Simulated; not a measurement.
# SCNO2AlH4, a composed functional: a self-consistent calculation at fixed positions

Program: an electronic-structure code (development build), plane waves with its own PAW datasets. The system is an isolated atom, molecule or cluster in a periodic box.

## Input

Lengths are in Å, energies in eV and positions fractional. Keys for the starting density, mixing and convergence are left out.

```yaml
crystal:
  lattice:
    - [12.963746, 0.0, 0.0]
    - [0.0, 13.060132, 0.0]
    - [0.0, 0.0, 15.802675]
  atoms:
    - { symbol: S, position: [0.594958981, 0.597948271, 0.533081701] }
    - { symbol: C, position: [0.497890242, 0.540448958, 0.603188143] }
    - { symbol: "N", position: [0.473370558, 0.434244336, 0.576827323] }
    - { symbol: O, position: [0.405041019, 0.437767245, 0.511301884] }
    - { symbol: O, position: [0.448858961, 0.402549173, 0.44201371] }
    - { symbol: Al, position: [0.552765569, 0.503976994, 0.418536618] }
    - { symbol: H, position: [0.428455491, 0.589498651, 0.597696177] }
    - { symbol: H, position: [0.524994332, 0.542788178, 0.667724063] }
    - { symbol: H, position: [0.438085708, 0.402051729, 0.626938226] }
    - { symbol: H, position: [0.553327896, 0.553127813, 0.332275937] }
kpoints:
  mp_grid: { grid: [1, 1, 1], shift: [0, 0, 0] }
magnetization:
  spin_polarized: false
scf:
  occupations: { method: fermi_dirac }
hamiltonian:
  pseudopotentials: { kind: paw }
  xc: { exchange: pbesol, correlation: pbesol, exx: { coeff: 0.136 } }
basis:
  ecutwfc: 420
```

## Result

- Free energy: -3222.7035 eV per cell, -322.2703 eV per atom (its zero depends on the PAW datasets)
- Valence electrons: 34
- k-points at the start of the run: 1
- Spin: not polarised

Electrons near each atom are the smooth valence density's integral over a sphere (radii in Å: S 1.32, C 1.06, N 1.02, O 0.95, Al 1.40, H 0.66). The spheres may overlap, only waves up to 11 Å⁻¹ are summed, and the values aren't ionic charges.

| Atom | Electrons |
|---|---|
| S 1 | 5.50 |
| C 2 | 4.54 |
| N 3 | 5.62 |
| O 4 | 6.12 |
| O 5 | 5.92 |
| Al 6 | 2.41 |
| H 7 | 0.86 |
| H 8 | 0.89 |
| H 9 | 0.99 |
| H 10 | 0.69 |

Long-wave Fourier components of the smooth valence density, as its integral over the cell times exp(-iG·r), in electrons:

| h k l | d, Å | Re | Im |
|---|---|---|---|
| 0 0 1 | 15.803 | -29.6 | 3.98 |
| 0 1 0 | 13.060 | -29.3 | -2.72 |
| 1 0 0 | 12.964 | -30.1 | -2.30 |
| 0 1 1 | 10.067 | 24.2 | -0.81 |
| 0 1 -1 | 10.067 | 26.7 | 6.44 |
| 1 0 1 | 10.023 | 26.3 | -1.32 |
| 1 0 -1 | 10.023 | 25.9 | 6.04 |
| 1 1 0 | 9.201 | 21.4 | 5.00 |
| 1 -1 0 | 9.201 | 30.7 | -0.56 |
| 1 1 1 | 7.951 | -17.4 | -1.84 |
| 1 1 -1 | 7.951 | -18.9 | -8.43 |
| 1 -1 1 | 7.951 | -28.1 | 4.03 |
| 1 -1 -1 | 7.951 | -25.4 | -2.92 |
| 0 0 2 | 7.901 | 19.3 | -6.40 |

This state isn't known to be the ground state.
